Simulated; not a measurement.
# YTi, a composed functional: a self-consistent calculation at fixed positions

Program: an electronic-structure code (development build), plane waves with its own PAW datasets. The cell is a known structure type with other elements put in, at an estimated volume. It was generated, and needn't be a real material.

## Input

Lengths are in Å, energies in eV and positions fractional. Keys for the starting density, mixing and convergence are left out.

```yaml
crystal:
  lattice:
    - [0.0, 2.731599, 2.731599]
    - [2.731599, 0.0, 2.731599]
    - [2.731599, 2.731599, 0.0]
  atoms:
    - { symbol: "Y", position: [0.0, 0.0, 0.0] }
    - { symbol: Ti, position: [0.5, 0.5, 0.5] }
kpoints:
  mp_grid: { grid: [6, 6, 6], shift: [0.0, 0.0, 0.0] }
magnetization:
  spin_polarized: false
scf:
  occupations: { method: gaussian, width: 0.0724 }
  lower_state_search: "off"
hamiltonian:
  pseudopotentials: { kind: paw }
  xc: { exchange: { slater: 0.38, rpbe: 0.62 }, correlation: vwn5 }
basis:
  ecutwfc: 420
```

## Result

- Free energy: -6336.7782 eV per cell, -3168.3891 eV per atom (its zero depends on the PAW datasets)
- Energy extrapolated to zero smearing: -6336.7746 eV per cell
- Valence electrons: 23
- k-points at the start of the run: 16
- Spin: not polarised

Electrons near each atom are the smooth valence density's integral over a sphere (radii in Å: Y 1.40, Ti 1.40). The spheres may overlap, only waves up to 11 Å⁻¹ are summed, and the values aren't ionic charges.

| Atom | Electrons |
|---|---|
| Y 1 | 9.39 |
| Ti 2 | 11.13 |

Long-wave Fourier components of the smooth valence density, as its integral over the cell times exp(-iG·r), in electrons:

| h k l | d, Å | Re | Im |
|---|---|---|---|
| 0 0 1 | 3.154 | -2.00 | 0.00 |
| 0 1 0 | 3.154 | -2.00 | 0.00 |
| 1 0 0 | 3.154 | -2.00 | 0.00 |
| 1 1 1 | 3.154 | -2.00 | 0.00 |
| 0 1 1 | 2.732 | 11.5 | 0.00 |
| 1 0 1 | 2.732 | 11.5 | 0.00 |
| 1 1 0 | 2.732 | 11.5 | 0.00 |
| 0 1 -1 | 1.931 | 7.35 | 0.00 |
| 1 0 -1 | 1.931 | 7.35 | 0.00 |
| 1 1 2 | 1.931 | 7.35 | 0.00 |
| 1 -1 0 | 1.931 | 7.35 | 0.00 |
| 1 2 1 | 1.931 | 7.35 | 0.00 |
| 2 1 1 | 1.931 | 7.35 | 0.00 |
| 0 1 2 | 1.647 | -1.95 | 0.00 |

This state isn't known to be the ground state.
